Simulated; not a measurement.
# Br2Li2O4H8, PBE: a self-consistent calculation at fixed positions

Program: an electronic-structure code (development build), plane waves with its own PAW datasets. The cell is a slab in vacuum. It was generated, and needn't be a real material.

## Input

Lengths are in Å, energies in eV and positions fractional. Keys for the starting density, mixing and convergence are left out.

```yaml
crystal:
  lattice:
    - [5.322184, 0.0, 0.0]
    - [-1.649059, -10.295392, 0.0]
    - [0.0, 0.0, 15.178914]
  atoms:
    - { symbol: Br, position: [0.321256, 0.30977, 0.032068] }
    - { symbol: Br, position: [0.488212, 0.942443, 0.079194] }
    - { symbol: Li, position: [0.627077, 0.559525, 0.034525] }
    - { symbol: Li, position: [0.177193, 0.688515, 0.08185] }
    - { symbol: O, position: [0.4609, 0.618273, 0.146667] }
    - { symbol: O, position: [0.004784, 0.098543, 0.18044] }
    - { symbol: O, position: [0.931049, 0.50588, 0.099631] }
    - { symbol: O, position: [0.877392, 0.745419, 0.016253] }
    - { symbol: H, position: [0.554395, 0.695814, 0.173161] }
    - { symbol: H, position: [0.90894, 0.020368, 0.153808] }
    - { symbol: H, position: [0.061857, 0.461811, 0.074984] }
    - { symbol: H, position: [0.750047, 0.788786, 0.041311] }
    - { symbol: H, position: [0.936669, 0.487475, 0.160548] }
    - { symbol: H, position: [0.520016, 0.227433, 0.167696] }
    - { symbol: H, position: [0.41754, 0.55429, 0.196017] }
    - { symbol: H, position: [0.038663, 0.161197, 0.131231] }
kpoints:
  mp_grid: { grid: [4, 2, 1], shift: [0.0, 0.5, 0.0] }
magnetization:
  spin_polarized: false
scf:
  occupations: { method: fermi_dirac }
  lower_state_search: "off"
hamiltonian:
  pseudopotentials: { kind: paw }
  xc: pbe
basis:
  ecutwfc: 420
```

## Result

- Free energy: -8373.7148 eV per cell, -523.3572 eV per atom (its zero depends on the PAW datasets)
- Energy extrapolated to zero smearing: -8373.6093 eV per cell
- Valence electrons: 52
- k-points at the start of the run: 4
- Spin: not polarised

Electrons near each atom are the smooth valence density's integral over a sphere (radii in Å: Br 1.40, Li 1.40, O 0.95, H 0.66). The spheres may overlap, only waves up to 11 Å⁻¹ are summed, and the values aren't ionic charges.

| Atom | Electrons |
|---|---|
| Br 1 | 5.93 |
| Br 2 | 5.95 |
| Li 3 | 2.81 |
| Li 4 | 2.87 |
| O 5 | 5.98 |
| O 6 | 5.92 |
| O 7 | 6.03 |
| O 8 | 5.75 |
| H 9 | 1.03 |
| H 10 | 1.02 |
| H 11 | 1.05 |
| H 12 | 1.11 |
| H 13 | 1.11 |
| H 14 | 0.39 |
| H 15 | 0.95 |
| H 16 | 1.00 |

Long-wave Fourier components of the smooth valence density, as its integral over the cell times exp(-iG·r), in electrons:

| h k l | d, Å | Re | Im |
|---|---|---|---|
| 0 0 1 | 15.179 | 39.7 | -26.3 |
| 0 1 0 | 10.295 | -6.12 | 6.37 |
| 0 1 1 | 8.520 | -4.61 | 8.31 |
| 0 1 -1 | 8.520 | -7.77 | 4.60 |
| 0 0 2 | 7.590 | 14.1 | -33.2 |
| 0 1 2 | 6.109 | -1.17 | 10.4 |
| 0 1 -2 | 6.109 | -9.02 | 0.98 |
| 1 0 0 | 5.255 | 1.82 | 0.21 |
| 0 2 0 | 5.148 | 2.55 | -8.69 |
| 0 0 3 | 5.060 | -3.72 | -21.0 |
| 1 -1 0 | 5.013 | 7.70 | 2.48 |
| 1 0 1 | 4.966 | -0.09 | -0.69 |
| 1 0 -1 | 4.966 | 1.54 | 2.09 |
| 0 2 1 | 4.875 | -9.62 | -8.58 |

This state isn't known to be the ground state.
